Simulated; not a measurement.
# As6PtK2, PBE: a self-consistent calculation at fixed positions

Program: an electronic-structure code (development build), plane waves with its own PAW datasets. The cell is a known structure type with other elements put in, then strained and with its atoms displaced. It was generated, and needn't be a real material.

## Input

Lengths are in Å, energies in eV and positions fractional. Keys for the starting density, mixing and convergence are left out.

```yaml
crystal:
  lattice:
    - [6.566695, -0.078409, -0.048899]
    - [-3.351251, 5.815644, -0.02894]
    - [-0.039391, -0.049661, 5.372816]
  atoms:
    - { symbol: As, position: [0.15386, 0.850414, 0.245895] }
    - { symbol: As, position: [0.155719, 0.305236, 0.244868] }
    - { symbol: As, position: [0.703998, 0.859798, 0.240659] }
    - { symbol: As, position: [0.853653, 0.151672, 0.745511] }
    - { symbol: As, position: [0.301375, 0.150103, 0.753927] }
    - { symbol: As, position: [0.846607, 0.703735, 0.746281] }
    - { symbol: Pt, position: [0.001336, 0.004574, 0.998832] }
    - { symbol: K, position: [0.332147, 0.662686, 0.740313] }
    - { symbol: K, position: [0.667472, 0.330088, 0.258602] }
kpoints:
  mp_grid: { grid: [3, 3, 4], shift: [0.0, 0.5, 0.0] }
magnetization:
  spin_polarized: false
scf:
  occupations: { method: fermi_dirac }
  lower_state_search: "off"
hamiltonian:
  pseudopotentials: { kind: paw }
  xc: pbe
basis:
  ecutwfc: 420
```

## Result

- Free energy: -44729.3978 eV per cell, -4969.9331 eV per atom (its zero depends on the PAW datasets)
- Energy extrapolated to zero smearing: -44729.3293 eV per cell
- Valence electrons: 126
- k-points at the start of the run: 19
- Spin: not polarised

Electrons near each atom are the smooth valence density's integral over a sphere (radii in Å: As 1.40, Pt 1.40, K 1.40). The spheres may overlap, only waves up to 11 Å⁻¹ are summed, and the values aren't ionic charges.

| Atom | Electrons |
|---|---|
| As 1 | 14.16 |
| As 2 | 14.25 |
| As 3 | 14.28 |
| As 4 | 14.24 |
| As 5 | 14.24 |
| As 6 | 14.21 |
| Pt 7 | 18.67 |
| K 8 | 7.89 |
| K 9 | 7.89 |

Long-wave Fourier components of the smooth valence density, as its integral over the cell times exp(-iG·r), in electrons:

| h k l | d, Å | Re | Im |
|---|---|---|---|
| 0 1 0 | 5.774 | 31.3 | -0.98 |
| 1 -1 0 | 5.767 | 30.8 | 1.16 |
| 1 0 0 | 5.649 | 30.4 | -0.48 |
| 0 0 1 | 5.372 | 15.4 | 0.12 |
| 0 1 -1 | 3.970 | 9.58 | 0.00 |
| 1 -1 -1 | 3.938 | 9.24 | -0.90 |
| 1 0 -1 | 3.937 | 18.4 | -1.05 |
| 1 -1 1 | 3.923 | 18.9 | 1.84 |
| 0 1 1 | 3.897 | 18.5 | -0.42 |
| 1 0 1 | 3.850 | 7.92 | -0.41 |
| 1 -2 0 | 3.356 | 3.46 | 0.28 |
| 1 1 0 | 3.287 | 3.34 | 0.87 |
| 2 -1 0 | 3.282 | 3.14 | 1.08 |
| 0 2 0 | 2.887 | -21.0 | 0.44 |

This state isn't known to be the ground state.
